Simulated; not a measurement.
# Lu2Cl5Br, PBE: a self-consistent calculation at fixed positions

Program: an electronic-structure code (development build), plane waves with its own PAW datasets. The cell is a crystal's, with a point defect. It was generated, and needn't be a real material.

## Input

Lengths are in Å, energies in eV and positions fractional. Keys for the starting density, mixing and convergence are left out.

```yaml
crystal:
  lattice:
    - [3.629746, 6.051401, 0.120263]
    - [-3.807658, 6.154119, -0.068531]
    - [0.107143, 0.01695, 4.108105]
  atoms:
    - { symbol: Lu, position: [0.341063, 0.330932, 0.251536] }
    - { symbol: Lu, position: [0.663222, 0.671002, 0.7594] }
    - { symbol: Cl, position: [0.385724, 0.913495, 0.253294] }
    - { symbol: Br, position: [0.088053, 0.296705, 0.757333] }
    - { symbol: Cl, position: [0.702654, 0.391827, 0.254107] }
    - { symbol: Cl, position: [0.614014, 0.090946, 0.754157] }
    - { symbol: Cl, position: [0.911239, 0.700009, 0.25759] }
    - { symbol: Cl, position: [0.308924, 0.611639, 0.756712] }
kpoints:
  mp_grid: { grid: [3, 3, 5], shift: [0.5, 0.0, 0.5] }
magnetization:
  spin_polarized: false
scf:
  occupations: { method: fermi_dirac, width: 0.0229 }
  lower_state_search: "off"
hamiltonian:
  pseudopotentials: { kind: paw }
  xc: pbe
total_charge: 1
basis:
  ecutwfc: 420
```

## Result

- Free energy: -37667.4445 eV per cell, -4708.4306 eV per atom (its zero depends on the PAW datasets)
- Energy extrapolated to zero smearing: -37667.4329 eV per cell
- Valence electrons: 91
- k-points at the start of the run: 23
- Spin: not polarised

Electrons near each atom are the smooth valence density's integral over a sphere (radii in Å: Lu 1.40, Cl 1.28, Br 1.40). The spheres may overlap, only waves up to 11 Å⁻¹ are summed, and the values aren't ionic charges.

| Atom | Electrons |
|---|---|
| Lu 1 | 22.64 |
| Lu 2 | 22.63 |
| Cl 3 | 6.16 |
| Br 4 | 6.05 |
| Cl 5 | 6.19 |
| Cl 6 | 6.16 |
| Cl 7 | 6.16 |
| Cl 8 | 6.19 |

Long-wave Fourier components of the smooth valence density, as its integral over the cell times exp(-iG·r), in electrons:

| h k l | d, Å | Re | Im |
|---|---|---|---|
| 0 1 0 | 6.427 | -24.1 | 0.34 |
| 1 0 0 | 6.265 | -26.6 | 0.63 |
| 1 1 0 | 6.101 | -23.6 | 0.10 |
| 0 0 1 | 4.104 | 1.06 | -0.57 |
| 1 -1 0 | 3.714 | 28.2 | -0.92 |
| 1 2 0 | 3.611 | 28.1 | -1.07 |
| 2 1 0 | 3.525 | 27.7 | -1.33 |
| 0 1 -1 | 3.523 | 25.4 | 0.40 |
| 1 0 1 | 3.512 | -25.3 | 0.38 |
| 1 1 1 | 3.420 | 24.3 | -0.77 |
| 0 1 1 | 3.398 | -26.0 | 1.27 |
| 1 1 -1 | 3.390 | -25.0 | -1.21 |
| 1 0 -1 | 3.359 | 23.9 | 1.11 |
| 0 2 0 | 3.213 | -19.8 | -0.35 |

This state isn't known to be the ground state.
